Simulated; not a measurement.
# Bi8Se8Br8Sb, r2SCAN: a self-consistent calculation at fixed positions

Program: an electronic-structure code (development build), plane waves with its own PAW datasets. The cell is a crystal's, with a point defect. It was generated, and needn't be a real material. It carries a charge of -1 e.

## Input

Lengths are in Å, energies in eV and positions fractional. Keys for the starting density, mixing and convergence are left out.

```yaml
crystal:
  lattice:
    - [8.373202, 0.066775, -0.058986]
    - [0.05127, 10.171409, 4.142595]
    - [-0.058986, 0.014928, 8.249079]
  atoms:
    - { symbol: Bi, position: [0.14424, 0.132757, 0.053972] }
    - { symbol: Bi, position: [0.134236, 0.142523, 0.556134] }
    - { symbol: Bi, position: [0.868288, 0.867042, 0.45193] }
    - { symbol: Bi, position: [0.856547, 0.867666, 0.936444] }
    - { symbol: Bi, position: [0.636189, 0.360805, 0.440802] }
    - { symbol: Bi, position: [0.63439, 0.364173, 0.939477] }
    - { symbol: Bi, position: [0.371277, 0.634948, 0.056971] }
    - { symbol: Bi, position: [0.353426, 0.626778, 0.561482] }
    - { symbol: Se, position: [0.808487, 0.041275, 0.104257] }
    - { symbol: Se, position: [0.804439, 0.043173, 0.609677] }
    - { symbol: Se, position: [0.1961, 0.964531, 0.40138] }
    - { symbol: Se, position: [0.207218, 0.955952, 0.903858] }
    - { symbol: Se, position: [0.300544, 0.463339, 0.394168] }
    - { symbol: Se, position: [0.297614, 0.459298, 0.892642] }
    - { symbol: Se, position: [0.695586, 0.540554, 0.107243] }
    - { symbol: Se, position: [0.70094, 0.538622, 0.61143] }
    - { symbol: Br, position: [0.479308, 0.820975, 0.210461] }
    - { symbol: Br, position: [0.475064, 0.821683, 0.713346] }
    - { symbol: Br, position: [0.521267, 0.180932, 0.279892] }
    - { symbol: Br, position: [0.523832, 0.177262, 0.791278] }
    - { symbol: Br, position: [0.985288, 0.678618, 0.293111] }
    - { symbol: Br, position: [0.97437, 0.684535, 0.783098] }
    - { symbol: Br, position: [0.0217, 0.312962, 0.224804] }
    - { symbol: Br, position: [0.018996, 0.315696, 0.711062] }
    - { symbol: Sb, position: [0.788471, 0.163592, 0.274811] }
kpoints:
  mp_grid: { grid: [2, 2, 3], shift: [0.5, 0.5, 0.0] }
magnetization:
  spin_polarized: false
scf:
  occupations: { method: methfessel_paxton, width: 0.1344 }
  lower_state_search: "off"
hamiltonian:
  pseudopotentials: { kind: paw }
  xc: r2scan
total_charge: -1
basis:
  ecutwfc: 500
```

## Result

- Free energy: -171951.1059 eV per cell, -6878.0442 eV per atom (its zero depends on the PAW datasets)
- Energy extrapolated to zero smearing: -171951.1043 eV per cell
- Valence electrons: 320
- k-points at the start of the run: 6
- Spin: not polarised

Electrons near each atom are the smooth valence density's integral over a sphere (radii in Å: Bi 1.40, Se 1.40, Br 1.40, Sb 1.40). The spheres may overlap, only waves up to 11 Å⁻¹ are summed, and the values aren't ionic charges.

| Atom | Electrons |
|---|---|
| Bi 1 | 12.72 |
| Bi 2 | 12.72 |
| Bi 3 | 12.71 |
| Bi 4 | 12.72 |
| Bi 5 | 12.71 |
| Bi 6 | 12.78 |
| Bi 7 | 12.66 |
| Bi 8 | 12.70 |
| Se 9 | 15.33 |
| Se 10 | 15.19 |
| Se 11 | 15.00 |
| Se 12 | 14.95 |
| Se 13 | 15.03 |
| Se 14 | 15.03 |
| Se 15 | 14.99 |
| Se 16 | 14.95 |
| Br 17 | 6.10 |
| Br 18 | 6.10 |
| Br 19 | 6.40 |
| Br 20 | 6.10 |
| Br 21 | 6.07 |
| Br 22 | 6.09 |
| Br 23 | 6.25 |
| Br 24 | 6.11 |
| Sb 25 | 13.73 |

Long-wave Fourier components of the smooth valence density, as the integral over the cell of the density times exp(-iG·r), in electrons:

| h k l | d, Å | Re | Im |
|---|---|---|---|
| 0 1 0 | 10.163 | 7.51 | -13.7 |
| 1 0 0 | 8.372 | 3.52 | 12.2 |
| 0 1 1 | 7.653 | -11.8 | -3.67 |
| 0 0 1 | 7.633 | -2.10 | -10.8 |
| 1 1 0 | 6.513 | 72.9 | 4.09 |
| 1 -1 0 | 6.412 | 50.4 | 10.1 |
| 1 0 -1 | 5.695 | -15.3 | 1.16 |
| 1 -1 -1 | 5.669 | -6.07 | -10.6 |
| 1 1 1 | 5.628 | -0.48 | -15.5 |
| 1 0 1 | 5.587 | 5.48 | -3.89 |
| 0 2 1 | 5.245 | -10.9 | 7.62 |
| 0 1 -1 | 5.226 | 11.3 | 8.90 |
| 0 2 0 | 5.082 | 53.0 | -11.8 |
| 1 1 -1 | 4.476 | -3.69 | 8.87 |

This state isn't known to be the ground state.
